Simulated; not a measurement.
# Cs2H2P2Ni2Y, revPBE: a self-consistent calculation at fixed positions

Program: an electronic-structure code (development build), plane waves with its own PAW datasets. The cell is a stack of two films. It was generated, and needn't be a real material.

## Input

Lengths are in Å, energies in eV and positions fractional. Keys for the starting density, mixing and convergence are left out.

```yaml
crystal:
  lattice:
    - [4.281253, 0.005991, -0.000753]
    - [-1.158953, -4.027529, 0.023365]
    - [-0.002324, -0.077052, 13.307148]
  atoms:
    - { symbol: Cs, position: [0.831105, 0.146523, 0.240796] }
    - { symbol: Cs, position: [0.478782, 0.500535, 0.522406] }
    - { symbol: H, position: [0.48312, 0.455979, 0.06584] }
    - { symbol: H, position: [0.160747, 0.825746, 0.386515] }
    - { symbol: P, position: [0.738344, 0.72043, 0.66763] }
    - { symbol: P, position: [0.219014, 0.277951, 0.852512] }
    - { symbol: Ni, position: [0.721929, 0.293767, 0.754468] }
    - { symbol: Ni, position: [0.227631, 0.747537, 0.750621] }
    - { symbol: "Y", position: [0.664862, 0.677063, 0.908902] }
kpoints:
  mp_grid: { grid: [5, 5, 2], shift: [0.0, 0.0, 0.5] }
magnetization:
  spin_polarized: false
scf:
  occupations: { method: fermi_dirac }
  lower_state_search: "off"
hamiltonian:
  pseudopotentials: { kind: paw }
  xc: revpbe
basis:
  ecutwfc: 420
```

## Result

- Free energy: -28442.1183 eV per cell, -3160.2354 eV per atom (its zero depends on the PAW datasets)
- Energy extrapolated to zero smearing: -28442.0510 eV per cell
- Valence electrons: 77
- k-points at the start of the run: 25
- Spin: not polarised

Electrons near each atom are the smooth valence density's integral over a sphere (radii in Å: Cs 1.40, H 0.66, P 1.39, Ni 1.38, Y 1.40). The spheres may overlap, only waves up to 11 Å⁻¹ are summed, and the values aren't ionic charges.

| Atom | Electrons |
|---|---|
| Cs 1 | 6.69 |
| Cs 2 | 6.89 |
| H 3 | 0.61 |
| H 4 | 0.60 |
| P 5 | 5.03 |
| P 6 | 4.78 |
| Ni 7 | 17.89 |
| Ni 8 | 17.72 |
| Y 9 | 9.09 |

Long-wave Fourier components of the smooth valence density, as its integral over the cell times exp(-iG·r), in electrons:

| h k l | d, Å | Re | Im |
|---|---|---|---|
| 0 0 1 | 13.306 | 2.17 | 40.9 |
| 0 0 2 | 6.653 | -32.6 | 7.39 |
| 0 0 3 | 4.436 | -7.19 | -17.5 |
| 1 0 0 | 4.113 | -6.68 | 8.48 |
| 0 1 0 | 4.026 | -11.0 | 3.64 |
| 1 0 1 | 3.932 | 0.84 | -1.42 |
| 1 0 -1 | 3.926 | 0.56 | 8.61 |
| 0 1 1 | 3.866 | -6.47 | -9.59 |
| 0 1 -1 | 3.841 | 7.70 | 10.6 |
| 1 0 2 | 3.503 | -7.10 | -2.86 |
| 1 0 -2 | 3.494 | -6.83 | -2.08 |
| 0 1 2 | 3.462 | -4.64 | 3.17 |
| 0 1 -2 | 3.427 | -1.58 | 4.90 |
| 1 -1 0 | 3.385 | -14.1 | -4.10 |

This state isn't known to be the ground state.
